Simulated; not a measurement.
# S4Rb4Mn2, RPBE: a self-consistent calculation at fixed positions

Program: an electronic-structure code (development build), plane waves with its own PAW datasets. The cell is a slab in vacuum. It was generated, and needn't be a real material.

## Input

Lengths are in Å, energies in eV and positions fractional. Keys for the starting density, mixing and convergence are left out.

```yaml
crystal:
  lattice:
    - [9.248461, 0.0, 0.0]
    - [0.60323, -7.931604, 0.0]
    - [0.0, 0.0, 20.17123582]
  atoms:
    - { symbol: S, position: [0.241602, 0.826075, 0.42139213] }
    - { symbol: S, position: [0.586168, 0.301036, 0.46861194] }
    - { symbol: S, position: [0.031389, 0.272486, 0.43351998] }
    - { symbol: S, position: [0.831142, 0.868248, 0.43795921] }
    - { symbol: Rb, position: [0.863744, 0.530577, 0.54940361] }
    - { symbol: Rb, position: [0.495919, 0.942071, 0.53177059] }
    - { symbol: Rb, position: [0.09638, 0.984731, 0.55567599] }
    - { symbol: Rb, position: [0.256611, 0.461803, 0.48907025] }
    - { symbol: Mn, position: [0.838873, 0.137308, 0.47332482] }
    - { symbol: Mn, position: [0.585568, 0.311743, 0.57860787] }
kpoints:
  mp_grid: { grid: [2, 3, 1], shift: [0.0, 0.5, 0.0] }
magnetization:
  spin_polarized: false
scf:
  occupations: { method: fermi_dirac }
  lower_state_search: "off"
hamiltonian:
  pseudopotentials: { kind: paw }
  xc: rpbe
efield:
  axis: 3
  dipole_correction: true
  amplitude: -0.038
basis:
  ecutwfc: 420
```

## Result

- Free energy: -24521.9119 eV per cell, -2452.1912 eV per atom (its zero depends on the PAW datasets)
- Energy extrapolated to zero smearing: -24521.5160 eV per cell
- Valence electrons: 90
- k-points at the start of the run: 4
- Spin: not polarised

Electrons near each atom are the smooth valence density's integral over a sphere (radii in Å: S 1.32, Rb 1.40, Mn 1.40). The spheres may overlap, only waves up to 11 Å⁻¹ are summed, and the values aren't ionic charges.

| Atom | Electrons |
|---|---|
| S 1 | 5.01 |
| S 2 | 5.23 |
| S 3 | 5.18 |
| S 4 | 5.11 |
| Rb 5 | 7.46 |
| Rb 6 | 7.47 |
| Rb 7 | 7.48 |
| Rb 8 | 7.50 |
| Mn 9 | 14.25 |
| Mn 10 | 14.14 |

Long-wave Fourier components of the smooth valence density, as its integral over the cell times exp(-iG·r), in electrons:

| h k l | d, Å | Re | Im |
|---|---|---|---|
| 0 0 1 | 20.171 | -83.5 | 2.43 |
| 0 0 2 | 10.086 | 66.2 | -4.01 |
| 1 0 0 | 9.222 | 2.38 | 13.8 |
| 1 0 1 | 8.387 | -5.65 | -20.4 |
| 1 0 -1 | 8.387 | 0.45 | -5.65 |
| 0 1 0 | 7.932 | 7.49 | -22.3 |
| 0 1 1 | 7.381 | -3.32 | 17.2 |
| 0 1 -1 | 7.381 | -11.0 | 24.7 |
| 1 0 2 | 6.806 | 7.85 | 23.5 |
| 1 0 -2 | 6.806 | -1.52 | -1.83 |
| 0 0 3 | 6.724 | -43.2 | 4.28 |
| 1 1 0 | 6.252 | 22.4 | 7.73 |
| 0 1 2 | 6.235 | 0.54 | -10.6 |
| 0 1 -2 | 6.235 | 12.2 | -23.4 |

This state isn't known to be the ground state.
